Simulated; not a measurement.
# O2La2S, a composed functional: a self-consistent calculation at fixed positions

Program: an electronic-structure code (development build), plane waves with its own PAW datasets. The cell matches entry 2106402 of the Crystallography Open Database, at 1.010 times its volume per atom.

## Input

Lengths are in Å, energies in eV and positions fractional. Keys for the starting density, mixing and convergence are left out.

```yaml
crystal:
  lattice:
    - [4.06185485, 0.0, 0.0]
    - [-2.03092743, 3.51767264, 0.0]
    - [0.0, 0.0, 6.96103008]
  atoms:
    - { symbol: O, position: [0.6667, 0.3333, 0.6287] }
    - { symbol: O, position: [0.3333, 0.6667, 0.3713] }
    - { symbol: La, position: [0.66667, 0.33333, 0.27929] }
    - { symbol: La, position: [0.33333, 0.66667, 0.72071] }
    - { symbol: S, position: [0.0, 0.0, 0.0] }
kpoints:
  mp_grid: { grid: [5, 5, 3], shift: [0.0, 0.0, 0.5] }
magnetization:
  spin_polarized: false
scf:
  occupations: { method: fermi_dirac }
  lower_state_search: "off"
hamiltonian:
  pseudopotentials: { kind: paw }
  xc: { exchange: { rpw86: 0.74, b88: 0.26 }, correlation: pbe }
basis:
  ecutwfc: 420
```

## Result

- Free energy: -14665.5639 eV per cell, -2933.1128 eV per atom (its zero depends on the PAW datasets)
- Energy extrapolated to zero smearing: -14665.5639 eV per cell
- Valence electrons: 40
- k-points at the start of the run: 24
- Spin: not polarised

Electrons near each atom are the smooth valence density's integral over a sphere (radii in Å: O 0.95, La 1.40, S 1.32). The spheres may overlap, only waves up to 11 Å⁻¹ are summed, and the values aren't ionic charges.

| Atom | Electrons |
|---|---|
| O 1 | 5.68 |
| O 2 | 5.68 |
| La 3 | 8.22 |
| La 4 | 8.22 |
| S 5 | 5.42 |

Long-wave Fourier components of the smooth valence density, as its integral over the cell times exp(-iG·r), in electrons:

| h k l | d, Å | Re | Im |
|---|---|---|---|
| 0 0 1 | 6.961 | -5.89 | 0.00 |
| 0 1 0 | 3.518 | -6.76 | 0.00 |
| 1 0 0 | 3.518 | -6.76 | 0.00 |
| 1 -1 0 | 3.518 | -6.76 | 0.00 |
| 0 0 2 | 3.481 | -6.48 | 0.00 |
| 0 1 1 | 3.140 | 5.56 | 0.00 |
| 0 1 -1 | 3.140 | 8.55 | 0.00 |
| 1 0 1 | 3.140 | 8.55 | 0.00 |
| 1 0 -1 | 3.140 | 5.56 | 0.00 |
| 1 -1 1 | 3.140 | 5.56 | 0.00 |
| 1 -1 -1 | 3.140 | 8.56 | 0.00 |
| 0 1 2 | 2.474 | -0.54 | 0.00 |
| 0 1 -2 | 2.474 | 9.57 | 0.00 |
| 1 0 2 | 2.474 | 9.57 | 0.00 |

This state isn't known to be the ground state.
